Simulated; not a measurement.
# Ge12Mn12Sc2Ga, r2SCAN: a self-consistent calculation at fixed positions

Program: an electronic-structure code (development build), plane waves with its own PAW datasets. The cell is a crystal's, with a point defect. It was generated, and needn't be a real material.

## Input

Lengths are in Å, energies in eV and positions fractional. Keys for the starting density, mixing and convergence are left out.

```yaml
crystal:
  lattice:
    - [7.6332, 4.44944, -0.060371]
    - [-2.647497, 4.628009, -0.093821]
    - [5.16652, -0.243699, 8.338981]
  atoms:
    - { symbol: Ge, position: [0.40908, 0.616223, 0.176911] }
    - { symbol: Ge, position: [0.917799, 0.068044, 0.165172] }
    - { symbol: Ge, position: [0.086028, 0.919575, 0.844417] }
    - { symbol: Ge, position: [0.601427, 0.406987, 0.830553] }
    - { symbol: Mn, position: [0.127673, 0.884601, 0.257332] }
    - { symbol: Mn, position: [0.631797, 0.358503, 0.247086] }
    - { symbol: Mn, position: [0.119153, 0.380952, 0.259913] }
    - { symbol: Mn, position: [0.620453, 0.884708, 0.263251] }
    - { symbol: Mn, position: [0.375936, 0.135593, 0.251677] }
    - { symbol: Mn, position: [0.873504, 0.634112, 0.26111] }
    - { symbol: Mn, position: [0.123678, 0.370522, 0.750998] }
    - { symbol: Mn, position: [0.621193, 0.864953, 0.746851] }
    - { symbol: Mn, position: [0.383836, 0.132413, 0.748587] }
    - { symbol: Mn, position: [0.86806, 0.642905, 0.758025] }
    - { symbol: Mn, position: [0.372391, 0.633422, 0.754491] }
    - { symbol: Mn, position: [0.887986, 0.112829, 0.736303] }
    - { symbol: Sc, position: [0.254429, 0.754347, 0.499038] }
    - { symbol: Sc, position: [0.753973, 0.262336, 0.496617] }
    - { symbol: Ge, position: [0.175783, 0.497111, 0.992446] }
    - { symbol: Ge, position: [0.66208, 0.010194, 0.999936] }
    - { symbol: Ge, position: [0.332588, 0.000107, 0.004727] }
    - { symbol: Ge, position: [0.816991, 0.506919, 0.009206] }
    - { symbol: Ge, position: [0.415089, 0.250303, 0.50396] }
    - { symbol: Ge, position: [0.921302, 0.753317, 0.50671] }
    - { symbol: Ge, position: [0.096101, 0.253135, 0.49817] }
    - { symbol: Ge, position: [0.58046, 0.756597, 0.502589] }
    - { symbol: Ga, position: [0.872122, 0.135893, 0.960965] }
kpoints:
  mp_grid: { grid: [3, 4, 2], shift: [0.5, 0.0, 0.0] }
magnetization:
  spin_polarized: false
scf:
  occupations: { method: fermi_dirac }
  lower_state_search: "off"
hamiltonian:
  pseudopotentials: { kind: paw }
  xc: r2scan
basis:
  ecutwfc: 500
```

## Result

- Free energy: -106539.9295 eV per cell, -3945.9233 eV per atom (its zero depends on the PAW datasets)
- Energy extrapolated to zero smearing: -106539.2473 eV per cell
- Valence electrons: 383
- k-points at the start of the run: 14
- Spin: not polarised

Electrons near each atom are the smooth valence density's integral over a sphere (radii in Å: Ge 1.40, Mn 1.40, Sc 1.40, Ga 1.40). The spheres may overlap, only waves up to 11 Å⁻¹ are summed, and the values aren't ionic charges.

| Atom | Electrons |
|---|---|
| Ge 1 | 12.97 |
| Ge 2 | 13.15 |
| Ge 3 | 13.71 |
| Ge 4 | 12.95 |
| Mn 5 | 14.76 |
| Mn 6 | 14.82 |
| Mn 7 | 14.69 |
| Mn 8 | 14.76 |
| Mn 9 | 14.84 |
| Mn 10 | 14.70 |
| Mn 11 | 14.76 |
| Mn 12 | 14.80 |
| Mn 13 | 14.74 |
| Mn 14 | 14.78 |
| Mn 15 | 14.75 |
| Mn 16 | 15.11 |
| Sc 17 | 9.47 |
| Sc 18 | 9.45 |
| Ge 19 | 13.03 |
| Ge 20 | 13.76 |
| Ge 21 | 13.04 |
| Ge 22 | 13.71 |
| Ge 23 | 13.22 |
| Ge 24 | 13.27 |
| Ge 25 | 13.25 |
| Ge 26 | 13.24 |
| Ga 27 | 14.75 |

Long-wave Fourier components of the smooth valence density, as its integral over the cell times exp(-iG·r), in electrons:

| h k l | d, Å | Re | Im |
|---|---|---|---|
| 0 0 1 | 8.318 | 14.0 | 2.47 |
| 1 0 0 | 7.845 | 6.90 | 8.01 |
| 1 0 1 | 7.760 | 4.48 | 11.2 |
| 0 1 -1 | 5.128 | 6.18 | -7.60 |
| 0 1 0 | 5.024 | 13.0 | -6.36 |
| 1 0 -1 | 4.725 | 8.91 | 6.73 |
| 1 0 2 | 4.669 | 5.69 | 10.6 |
| 1 1 0 | 4.579 | -22.7 | -0.81 |
| 1 -1 1 | 4.548 | -37.2 | 12.7 |
| 2 0 1 | 4.417 | -38.0 | 10.8 |
| 0 0 2 | 4.159 | -53.8 | 9.61 |
| 1 1 -1 | 4.076 | 20.5 | -2.66 |
| 1 -1 2 | 4.030 | 1.50 | 5.14 |
| 1 -1 0 | 3.952 | 5.84 | 8.74 |

This state isn't known to be the ground state.
